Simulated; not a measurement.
# Nd2Fe2Si4, a composed functional: a self-consistent calculation at fixed positions

Program: an electronic-structure code (development build), plane waves with its own PAW datasets. The cell is a crystal's, with a point defect. It was generated, and needn't be a real material.

## Input

Lengths are in Å, energies in eV and positions fractional. Keys for the starting density, mixing and convergence are left out.

```yaml
crystal:
  lattice:
    - [4.175905, 0.010725, -0.001855]
    - [2.065646, -8.569171, -0.048248]
    - [0.00182, -0.022317, -4.08047]
  atoms:
    - { symbol: Nd, position: [0.09126, 0.793842, 0.79057] }
    - { symbol: Nd, position: [0.885215, 0.194589, 0.242295] }
    - { symbol: Fe, position: [0.815299, 0.503024, 0.754765] }
    - { symbol: Si, position: [0.239257, 0.496496, 0.241167] }
    - { symbol: Si, position: [0.446521, 0.083346, 0.780475] }
    - { symbol: Fe, position: [0.561655, 0.921125, 0.25093] }
    - { symbol: Si, position: [0.321353, 0.37271, 0.730778] }
    - { symbol: Si, position: [0.677247, 0.656974, 0.23904] }
kpoints:
  mp_grid: { grid: [5, 2, 5], shift: [0.5, 0.5, 0.5] }
magnetization:
  spin_polarized: false
scf:
  occupations: { method: fermi_dirac }
  lower_state_search: standard
hamiltonian:
  pseudopotentials: { kind: paw }
  xc: { exchange: r2scan, correlation: pbesol }
basis:
  ecutwfc: 500
```

## Result

- Free energy: -26252.0991 eV per cell, -3281.5124 eV per atom (its zero depends on the PAW datasets)
- Energy extrapolated to zero smearing: -26251.7357 eV per cell
- Valence electrons: 76
- k-points at the start of the run: 25
- Spin: not polarised

Electrons near each atom are the smooth valence density's integral over a sphere (radii in Å: Nd 1.40, Fe 1.40, Si 1.40). The spheres may overlap, only waves up to 11 Å⁻¹ are summed, and the values aren't ionic charges.

| Atom | Electrons |
|---|---|
| Nd 1 | 11.54 |
| Nd 2 | 11.52 |
| Fe 3 | 15.99 |
| Si 4 | 3.64 |
| Si 5 | 3.51 |
| Fe 6 | 15.82 |
| Si 7 | 3.89 |
| Si 8 | 3.70 |

Long-wave Fourier components of the smooth valence density, as the integral over the cell of the density times exp(-iG·r), in electrons:

| h k l | d, Å | Re | Im |
|---|---|---|---|
| 0 1 0 | 8.574 | 1.13 | 6.47 |
| 0 2 0 | 4.287 | 8.14 | 8.02 |
| 0 0 1 | 4.080 | 3.48 | -0.22 |
| 1 0 0 | 4.062 | 3.59 | 15.6 |
| 1 1 0 | 4.053 | -8.24 | -9.35 |
| 0 1 1 | 3.700 | -5.35 | -20.0 |
| 0 1 -1 | 3.669 | 6.42 | 23.4 |
| 1 -1 0 | 3.380 | -15.6 | -1.44 |
| 1 2 0 | 3.364 | -7.28 | 2.42 |
| 0 2 1 | 2.972 | 0.36 | 4.92 |
| 0 2 -1 | 2.939 | -2.81 | -4.50 |
| 1 0 -1 | 2.881 | -0.77 | -14.7 |
| 1 1 1 | 2.880 | 2.35 | 5.29 |
| 1 0 1 | 2.876 | 3.89 | 14.1 |

This state isn't known to be the ground state. Spin polarisation was switched off, and a magnetic state may lie much lower.
